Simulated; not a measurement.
# Eu5Dy, PBE: a self-consistent calculation at fixed positions

Program: an electronic-structure code (development build), plane waves with its own PAW datasets. The cell is a known structure type with other elements put in, then strained and with its atoms displaced. It was generated, and needn't be a real material.

## Input

Lengths are in Å, energies in eV and positions fractional. Keys for the starting density, mixing and convergence are left out.

```yaml
crystal:
  lattice:
    - [0.051356, 4.622273, 4.611813]
    - [4.62248, 0.030615, 4.632554]
    - [4.554475, 4.575009, 0.09862]
  atoms:
    - { symbol: Eu, position: [0.611244, 0.632282, 0.636369] }
    - { symbol: Eu, position: [0.138709, 0.634237, 0.628955] }
    - { symbol: Eu, position: [0.610934, 0.648454, 0.110342] }
    - { symbol: Eu, position: [0.605098, 0.158843, 0.628808] }
    - { symbol: Dy, position: [0.97002, 0.0097, 0.030234] }
    - { symbol: Eu, position: [0.237123, 0.274029, 0.232636] }
kpoints:
  mp_grid: { grid: [4, 4, 4], shift: [0.5, 0.5, 0.0] }
magnetization:
  spin_polarized: false
scf:
  occupations: { method: fermi_dirac, width: 0.0741 }
  lower_state_search: "off"
hamiltonian:
  pseudopotentials: { kind: paw }
  xc: pbe
basis:
  ecutwfc: 420
```

## Result

- Free energy: -54399.6969 eV per cell, -9066.6161 eV per atom (its zero depends on the PAW datasets)
- Energy extrapolated to zero smearing: -54398.3024 eV per cell
- Valence electrons: 105
- k-points at the start of the run: 32
- Spin: not polarised

Electrons near each atom are the smooth valence density's integral over a sphere (radii in Å: Eu 1.40, Dy 1.40). The spheres may overlap, only waves up to 11 Å⁻¹ are summed, and the values aren't ionic charges.

| Atom | Electrons |
|---|---|
| Eu 1 | 14.93 |
| Eu 2 | 14.94 |
| Eu 3 | 14.94 |
| Eu 4 | 14.94 |
| Dy 5 | 17.82 |
| Eu 6 | 14.71 |

Long-wave Fourier components of the smooth valence density, as its integral over the cell times exp(-iG·r), in electrons:

| h k l | d, Å | Re | Im |
|---|---|---|---|
| 1 1 1 | 5.350 | -5.21 | -4.54 |
| 0 1 0 | 5.302 | -4.52 | 5.37 |
| 1 0 0 | 5.270 | -5.53 | 5.06 |
| 0 0 1 | 5.198 | 0.61 | 4.72 |
| 1 0 1 | 4.583 | 3.95 | -2.68 |
| 1 1 0 | 4.571 | 5.76 | 2.78 |
| 0 1 1 | 4.562 | 3.78 | -3.67 |
| 1 2 1 | 3.272 | 23.9 | -2.24 |
| 2 1 1 | 3.264 | 23.9 | 6.33 |
| 1 -1 0 | 3.240 | 23.2 | 6.32 |
| 1 1 2 | 3.227 | 23.0 | -5.42 |
| 0 1 -1 | 3.209 | 23.6 | 3.35 |
| 1 0 -1 | 3.188 | 22.3 | 8.39 |
| 2 2 1 | 2.789 | 20.9 | -23.3 |

This state isn't known to be the ground state.
